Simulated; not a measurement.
# Ir3B2Ce, a composed functional: a self-consistent calculation at fixed positions

Program: an electronic-structure code (development build), plane waves with its own PAW datasets. The cell is a slab in vacuum. It was generated, and needn't be a real material.

## Input

Lengths are in Å, energies in eV and positions fractional. Keys for the starting density, mixing and convergence are left out.

```yaml
crystal:
  lattice:
    - [6.152259, 0.0, 0.0]
    - [2.004555, -4.999688, 0.0]
    - [0.0, 0.0, 11.392023]
  atoms:
    - { symbol: Ir, position: [0.442524, 0.497871, 0.029347], spin: 1.0 }
    - { symbol: Ir, position: [0.805195, 0.584366, 0.144054], spin: 1.0 }
    - { symbol: Ir, position: [0.453879, 0.015145, 0.038157], spin: 1.0 }
    - { symbol: B, position: [0.183078, 0.412382, 0.118972] }
    - { symbol: B, position: [0.434645, 0.7768, 0.193481] }
    - { symbol: Ce, position: [0.946645, 0.028754, 0.03357], spin: 1.0 }
kpoints:
  mp_grid: { grid: [3, 4, 1], shift: [0.5, 0.5, 0.0] }
magnetization:
  spin_polarized: true
scf:
  occupations: { method: gaussian, width: 0.0146 }
hamiltonian:
  pseudopotentials: { kind: paw }
  xc: { exchange: r2scan, correlation: pbe }
basis:
  ecutwfc: 500
```

## Result

- Free energy: -42736.2384 eV per cell, -7122.7064 eV per atom (its zero depends on the PAW datasets)
- Energy extrapolated to zero smearing: -42736.2384 eV per cell
- Valence electrons: 69
- k-points at the start of the run: 6
- Spin: collinear
- Total spin moment of the cell: about 0.0 μB

Electrons near each atom are the smooth valence density's integral over a sphere (radii in Å: Ir 1.40, B 1.15, Ce 1.40). The spheres may overlap, only waves up to 11 Å⁻¹ are summed, and the values aren't ionic charges. The spin moments are the program's own, from other spheres that don't overlap.

| Atom | Electrons | Spin moment, μB |
|---|---|---|
| Ir 1 | 15.98 | -0.14 |
| Ir 2 | 15.96 | -0.11 |
| Ir 3 | 15.96 | -0.19 |
| B 4 | 2.65 | 0.01 |
| B 5 | 2.43 | -0.27 |
| Ce 6 | 9.24 | 0.99 |

Long-wave Fourier components of the smooth valence density, as its integral over the cell times exp(-iG·r), in electrons:

| h k l | d, Å | Re | Im |
|---|---|---|---|
| 0 0 1 | 11.392 | 55.8 | -26.7 |
| 1 0 0 | 5.710 | -15.7 | 4.06 |
| 0 0 2 | 5.696 | 29.5 | -33.7 |
| 1 0 1 | 5.105 | -8.56 | 1.55 |
| 1 0 -1 | 5.105 | -22.4 | -1.24 |
| 0 1 0 | 5.000 | -5.83 | 5.10 |
| 1 1 0 | 4.735 | -4.98 | -6.02 |
| 0 1 1 | 4.578 | 4.41 | 9.05 |
| 0 1 -1 | 4.578 | -7.19 | -6.29 |
| 1 1 1 | 4.372 | -8.00 | 6.19 |
| 1 1 -1 | 4.372 | 6.14 | -9.57 |
| 1 0 2 | 4.033 | -8.21 | -4.42 |
| 1 0 -2 | 4.033 | -22.3 | -10.8 |
| 0 0 3 | 3.797 | 11.0 | -23.9 |

This state isn't known to be the ground state. An open f shell has many self-consistent states, and a run often ends in a higher one.
